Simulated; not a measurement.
# Sc2Al2O2C2, PBEsol: a self-consistent calculation at fixed positions

Program: an electronic-structure code (development build), plane waves with its own PAW datasets. The cell is strained, with displaced atoms. It was generated, and needn't be a real material.

## Input

Lengths are in Å, energies in eV and positions fractional. Keys for the starting density, mixing and convergence are left out.

```yaml
crystal:
  lattice:
    - [1.638232, 2.784364, 0.081403]
    - [-1.636484, 2.783355, 0.016128]
    - [0.200427, -1.682505, 10.153453]
  atoms:
    - { symbol: Sc, position: [0.98113, 0.03689, 0.002917] }
    - { symbol: Sc, position: [0.505192, 0.49594, 0.502372] }
    - { symbol: Al, position: [0.753415, 0.740217, 0.216503] }
    - { symbol: Al, position: [0.263805, 0.278089, 0.784252] }
    - { symbol: O, position: [0.186592, 0.198071, 0.603785] }
    - { symbol: O, position: [0.790183, 0.799333, 0.400464] }
    - { symbol: C, position: [0.618562, 0.624542, 0.855993] }
    - { symbol: C, position: [0.363007, 0.396234, 0.143445] }
kpoints:
  mp_grid: { grid: [6, 6, 2], shift: [0.0, 0.0, 0.0] }
magnetization:
  spin_polarized: false
scf:
  occupations: { method: fermi_dirac }
  lower_state_search: "off"
hamiltonian:
  pseudopotentials: { kind: paw }
  xc: pbesol
basis:
  ecutwfc: 420
```

## Result

- Free energy: -6895.5114 eV per cell, -861.9389 eV per atom (its zero depends on the PAW datasets)
- Energy extrapolated to zero smearing: -6895.5038 eV per cell
- Valence electrons: 48
- k-points at the start of the run: 40
- Spin: not polarised

Electrons near each atom are the smooth valence density's integral over a sphere (radii in Å: Sc 1.40, Al 1.40, O 0.95, C 1.06). The spheres may overlap, only waves up to 11 Å⁻¹ are summed, and the values aren't ionic charges.

| Atom | Electrons |
|---|---|
| Sc 1 | 9.90 |
| Sc 2 | 9.97 |
| Al 3 | 3.11 |
| Al 4 | 3.15 |
| O 5 | 5.77 |
| O 6 | 5.76 |
| C 7 | 3.93 |
| C 8 | 3.95 |

Long-wave Fourier components of the smooth valence density, as its integral over the cell times exp(-iG·r), in electrons:

| h k l | d, Å | Re | Im |
|---|---|---|---|
| 0 0 1 | 10.175 | -3.41 | 0.10 |
| 0 0 2 | 5.088 | 15.9 | -0.65 |
| 0 0 3 | 3.392 | -2.90 | -0.23 |
| 1 0 0 | 2.822 | -0.52 | 0.91 |
| 0 1 0 | 2.805 | -1.04 | -1.28 |
| 0 1 -1 | 2.783 | 4.20 | -1.16 |
| 1 1 -1 | 2.763 | -1.06 | -0.34 |
| 1 1 0 | 2.754 | 4.47 | -1.20 |
| 1 0 -1 | 2.748 | 4.69 | 0.17 |
| 1 0 1 | 2.691 | 10.1 | 0.16 |
| 0 1 1 | 2.632 | 9.90 | -1.11 |
| 1 1 -2 | 2.586 | 10.1 | -0.01 |
| 0 1 -2 | 2.578 | 11.3 | -1.32 |
| 1 1 1 | 2.566 | 11.2 | -0.03 |

This state isn't known to be the ground state.
